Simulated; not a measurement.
# P2Ni2Eu, r2SCAN: a self-consistent calculation at fixed positions

Program: an electronic-structure code (development build), plane waves with its own PAW datasets. The cell matches entry 1527591 of the Crystallography Open Database, at 1.031 times its volume per atom.

## Input

Lengths are in Å, energies in eV and positions fractional. Keys for the starting density, mixing and convergence are left out.

```yaml
crystal:
  lattice:
    - [-1.98941227, 1.98941227, 4.78358172]
    - [1.98941227, -1.98941227, 4.78358172]
    - [1.98941227, 1.98941227, -4.78358172]
  atoms:
    - { symbol: P, position: [0.3748, 0.3748, 0.0] }
    - { symbol: P, position: [0.6252, 0.6252, 0.0] }
    - { symbol: Ni, position: [0.75, 0.25, 0.5] }
    - { symbol: Ni, position: [0.25, 0.75, 0.5] }
    - { symbol: Eu, position: [0.0, 0.0, 0.0] }
kpoints:
  mp_grid: { grid: [5, 5, 6], shift: [0.0, 0.0, 0.0] }
magnetization:
  spin_polarized: true
scf:
  occupations: { method: methfessel_paxton, width: 0.1395 }
hamiltonian:
  pseudopotentials: { kind: paw }
  xc: r2scan
basis:
  ecutwfc: 500
```

## Result

- Free energy: -21993.9093 eV per cell, -4398.7819 eV per atom (its zero depends on the PAW datasets)
- Energy extrapolated to zero smearing: -21993.9119 eV per cell
- Valence electrons: 63
- k-points at the start of the run: 48
- Spin: collinear
- Total spin moment of the cell: about 6.7 μB

Electrons near each atom are the smooth valence density's integral over a sphere (radii in Å: P 1.39, Ni 1.38, Eu 1.40). The spheres may overlap, only waves up to 11 Å⁻¹ are summed, and the values aren't ionic charges. The spin moments are the program's own, from other spheres that don't overlap.

| Atom | Electrons | Spin moment, μB |
|---|---|---|
| P 1 | 4.87 | -0.02 |
| P 2 | 4.87 | -0.02 |
| Ni 3 | 17.96 | -0.04 |
| Ni 4 | 17.96 | -0.04 |
| Eu 5 | 14.92 | 6.65 |

Long-wave Fourier components of the smooth valence density, as its integral over the cell times exp(-iG·r), in electrons:

| h k l | d, Å | Re | Im |
|---|---|---|---|
| 1 1 -1 | 4.784 | -18.8 | 0.00 |
| 0 1 0 | 3.674 | 7.81 | 0.00 |
| 0 1 -1 | 3.674 | 7.80 | 0.00 |
| 1 0 0 | 3.674 | 7.81 | 0.00 |
| 1 0 -1 | 3.674 | 7.80 | 0.00 |
| 0 0 1 | 2.813 | -14.3 | 0.00 |
| 1 -1 0 | 2.813 | -14.3 | 0.00 |
| 1 2 -2 | 2.488 | 9.54 | 0.00 |
| 1 2 -1 | 2.488 | 9.54 | 0.00 |
| 2 1 -2 | 2.488 | 9.54 | 0.00 |
| 2 1 -1 | 2.488 | 9.54 | 0.00 |
| 0 2 -1 | 2.425 | 32.0 | 0.00 |
| 1 1 0 | 2.425 | 32.0 | 0.00 |
| 1 1 -2 | 2.425 | 32.0 | 0.00 |

This state isn't known to be the ground state.
